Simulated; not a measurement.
# Ga4Co4, r2SCAN: a self-consistent calculation at fixed positions

Program: an electronic-structure code (development build), plane waves with its own PAW datasets. The cell is strained, with displaced atoms. It was generated, and needn't be a real material.

## Input

Lengths are in Å, energies in eV and positions fractional. Keys for the starting density, mixing and convergence are left out.

```yaml
crystal:
  lattice:
    - [2.912835, 0.004104, -2.940276]
    - [0.003487, 5.830379, -0.004721]
    - [2.912793, -0.000617, 2.940234]
  atoms:
    - { symbol: Ga, position: [0.995389, 0.236774, 0.511175] }
    - { symbol: Ga, position: [0.002848, 0.758852, 0.490081] }
    - { symbol: Ga, position: [0.501713, 0.247408, 0.005363] }
    - { symbol: Ga, position: [0.503875, 0.752352, 0.010462] }
    - { symbol: Co, position: [0.978012, 0.007014, 0.016341] }
    - { symbol: Co, position: [0.006374, 0.490876, 0.992866] }
    - { symbol: Co, position: [0.46822, 0.990401, 0.508021] }
    - { symbol: Co, position: [0.522195, 0.492093, 0.491454] }
kpoints:
  mp_grid: { grid: [4, 3, 4], shift: [0.5, 0.5, 0.0] }
magnetization:
  spin_polarized: false
scf:
  occupations: { method: fermi_dirac }
  lower_state_search: "off"
hamiltonian:
  pseudopotentials: { kind: paw }
  xc: r2scan
basis:
  ecutwfc: 500
```

## Result

- Free energy: -35688.0799 eV per cell, -4461.0100 eV per atom (its zero depends on the PAW datasets)
- Energy extrapolated to zero smearing: -35688.0056 eV per cell
- Valence electrons: 120
- k-points at the start of the run: 24
- Spin: not polarised

Electrons near each atom are the smooth valence density's integral over a sphere (radii in Å: Ga 1.40, Co 1.39). The spheres may overlap, only waves up to 11 Å⁻¹ are summed, and the values aren't ionic charges.

| Atom | Electrons |
|---|---|
| Ga 1 | 12.55 |
| Ga 2 | 12.50 |
| Ga 3 | 12.54 |
| Ga 4 | 12.49 |
| Co 5 | 17.05 |
| Co 6 | 16.97 |
| Co 7 | 17.03 |
| Co 8 | 16.95 |

Long-wave Fourier components of the smooth valence density, as its integral over the cell times exp(-iG·r), in electrons:

| h k l | d, Å | Re | Im |
|---|---|---|---|
| 0 1 0 | 5.830 | 1.97 | -1.40 |
| 1 0 0 | 4.139 | 0.28 | 1.04 |
| 0 0 1 | 4.139 | -0.04 | -1.85 |
| 1 1 0 | 3.378 | 1.71 | -3.61 |
| 0 1 -1 | 3.375 | -2.56 | -0.97 |
| 0 1 1 | 3.374 | 0.40 | -2.13 |
| 1 -1 0 | 3.372 | 0.45 | -0.66 |
| 1 0 -1 | 2.940 | 13.2 | 1.89 |
| 0 2 0 | 2.915 | 14.0 | 2.58 |
| 1 0 1 | 2.913 | 14.0 | 2.49 |
| 1 1 -1 | 2.627 | -3.43 | 7.90 |
| 1 -1 -1 | 2.624 | -0.27 | 10.1 |
| 1 1 1 | 2.607 | -1.30 | 2.09 |
| 1 -1 1 | 2.604 | -1.70 | 4.20 |

This state isn't known to be the ground state.
